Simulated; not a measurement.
# Sr6Ga2N6, a composed functional: a self-consistent calculation at fixed positions

Program: an electronic-structure code (development build), plane waves with its own PAW datasets. The cell is a known structure type with other elements put in, at an estimated volume, with no exact symmetry. It was generated, and needn't be a real material.

## Input

Lengths are in Å, energies in eV and positions fractional. Keys for the starting density, mixing and convergence are left out.

```yaml
crystal:
  lattice:
    - [7.10204527, -0.06833587, -0.08315075]
    - [-3.61020267, 6.71189387, 0.26172131]
    - [-0.05931518, 0.181334, 5.11526811]
  atoms:
    - { symbol: Sr, position: [0.360536, 0.25528, 0.256653] }
    - { symbol: Sr, position: [0.066749, 0.348657, 0.741254] }
    - { symbol: Sr, position: [0.712501, 0.080359, 0.241618] }
    - { symbol: Sr, position: [0.623664, 0.700574, 0.794392] }
    - { symbol: Sr, position: [0.918755, 0.641241, 0.25474] }
    - { symbol: Sr, position: [0.261663, 0.909589, 0.762214] }
    - { symbol: Ga, position: [0.317281, 0.65787, 0.27632] }
    - { symbol: Ga, position: [0.673535, 0.34529, 0.732224] }
    - { symbol: "N", position: [0.09515, 0.416813, 0.271624] }
    - { symbol: "N", position: [0.701723, 0.092056, 0.719407] }
    - { symbol: "N", position: [0.568482, 0.701973, 0.247971] }
    - { symbol: "N", position: [0.915852, 0.600723, 0.746327] }
    - { symbol: "N", position: [0.29755, 0.911662, 0.272595] }
    - { symbol: "N", position: [0.356233, 0.308547, 0.773608] }
kpoints:
  mp_grid: { grid: [3, 3, 4], shift: [0.0, 0.0, 0.5] }
magnetization:
  spin_polarized: false
scf:
  occupations: { method: fermi_dirac, width: 0.0183 }
  lower_state_search: "off"
hamiltonian:
  pseudopotentials: { kind: paw }
  xc: { exchange: b88, correlation: pbe }
basis:
  ecutwfc: 420
```

## Result

- Free energy: -31244.8749 eV per cell, -2231.7768 eV per atom (its zero depends on the PAW datasets)
- Energy extrapolated to zero smearing: -31244.8749 eV per cell
- Valence electrons: 116
- k-points at the start of the run: 18
- Spin: not polarised

Electrons near each atom are the smooth valence density's integral over a sphere (radii in Å: Sr 1.40, Ga 1.40, N 1.02). The spheres may overlap, only waves up to 11 Å⁻¹ are summed, and the values aren't ionic charges.

| Atom | Electrons |
|---|---|
| Sr 1 | 8.23 |
| Sr 2 | 8.43 |
| Sr 3 | 8.22 |
| Sr 4 | 8.23 |
| Sr 5 | 8.27 |
| Sr 6 | 8.21 |
| Ga 7 | 13.75 |
| Ga 8 | 12.62 |
| N 9 | 4.92 |
| N 10 | 4.74 |
| N 11 | 5.02 |
| N 12 | 4.84 |
| N 13 | 4.82 |
| N 14 | 4.75 |

Long-wave Fourier components of the smooth valence density, as the integral over the cell of the density times exp(-iG·r), in electrons:

| h k l | d, Å | Re | Im |
|---|---|---|---|
| 0 1 0 | 6.665 | -14.9 | 0.28 |
| 1 -1 0 | 6.312 | -15.2 | -0.20 |
| 1 0 0 | 6.222 | -11.3 | -2.48 |
| 0 0 1 | 5.106 | -2.62 | -0.30 |
| 0 1 1 | 4.193 | 18.1 | -0.39 |
| 1 -1 -1 | 4.075 | -10.7 | -3.11 |
| 1 0 1 | 3.970 | -18.1 | 3.25 |
| 0 1 -1 | 3.926 | -15.5 | 3.26 |
| 1 0 -1 | 3.924 | 16.0 | -0.46 |
| 1 -1 1 | 3.872 | 19.3 | 2.13 |
| 1 -2 0 | 3.796 | -2.64 | -0.01 |
| 1 1 0 | 3.738 | -2.56 | -1.22 |
| 2 -1 0 | 3.550 | -5.22 | -2.97 |
| 0 2 0 | 3.333 | -14.2 | -2.37 |

This state isn't known to be the ground state.
